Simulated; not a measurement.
# S2O2C2HF, PBE0: a self-consistent calculation at fixed positions

Program: an electronic-structure code (development build), plane waves with its own PAW datasets. The system is an isolated atom, molecule or cluster in a periodic box.

## Input

Lengths are in Å, energies in eV and positions fractional. Keys for the starting density, mixing and convergence are left out.

```yaml
crystal:
  lattice:
    - [14.00296, 0.0, 0.0]
    - [0.0, 11.179273, 0.0]
    - [0.0, 0.0, 13.424507]
  atoms:
    - { symbol: S, position: [0.650876839, 0.541084811, 0.499194097] }
    - { symbol: S, position: [0.575556275, 0.517777987, 0.36416663] }
    - { symbol: O, position: [0.578579235, 0.460031899, 0.575789953] }
    - { symbol: C, position: [0.487219272, 0.517833283, 0.571062221] }
    - { symbol: C, position: [0.436790909, 0.496492205, 0.493581957] }
    - { symbol: O, position: [0.482782755, 0.437305498, 0.409571132] }
    - { symbol: H, position: [0.455568036, 0.562694502, 0.63583337] }
    - { symbol: F, position: [0.349123161, 0.548029746, 0.478958347] }
kpoints:
  mp_grid: { grid: [1, 1, 1], shift: [0, 0, 0] }
magnetization:
  spin_polarized: false
scf:
  occupations: { method: fermi_dirac, width: 0.0107 }
hamiltonian:
  pseudopotentials: { kind: paw }
  xc: pbe0
basis:
  ecutwfc: 420
```

## Result

- Free energy: -4259.5403 eV per cell, -532.4425 eV per atom (its zero depends on the PAW datasets)
- Valence electrons: 40
- k-points at the start of the run: 1
- Spin: not polarised

Electrons near each atom are the smooth valence density's integral over a sphere (radii in Å: S 1.32, O 0.95, C 1.06, H 0.66, F 0.96). The spheres may overlap, only waves up to 11 Å⁻¹ are summed, and the values aren't ionic charges.

| Atom | Electrons |
|---|---|
| S 1 | 5.67 |
| S 2 | 5.68 |
| O 3 | 5.83 |
| C 4 | 4.85 |
| C 5 | 5.03 |
| O 6 | 5.82 |
| H 7 | 0.85 |
| F 8 | 6.82 |

Long-wave Fourier components of the smooth valence density, as its integral over the cell times exp(-iG·r), in electrons:

| h k l | d, Å | Re | Im |
|---|---|---|---|
| 1 0 0 | 14.003 | -32.0 | 1.78 |
| 0 0 1 | 13.425 | -34.6 | -3.54 |
| 0 1 0 | 11.179 | -37.1 | 0.99 |
| 1 0 1 | 9.691 | 27.0 | 2.22 |
| 1 0 -1 | 9.691 | 27.5 | -3.55 |
| 1 1 0 | 8.737 | 30.5 | -1.20 |
| 1 -1 0 | 8.737 | 28.8 | -1.86 |
| 0 1 1 | 8.591 | 31.8 | 2.04 |
| 0 1 -1 | 8.591 | 32.3 | -4.24 |
| 1 1 1 | 7.322 | -25.5 | -1.77 |
| 1 1 -1 | 7.322 | -26.8 | 2.36 |
| 1 -1 1 | 7.322 | -24.6 | -2.33 |
| 1 -1 -1 | 7.322 | -24.2 | 3.67 |
| 2 0 0 | 7.002 | 14.6 | -2.67 |

This state isn't known to be the ground state.
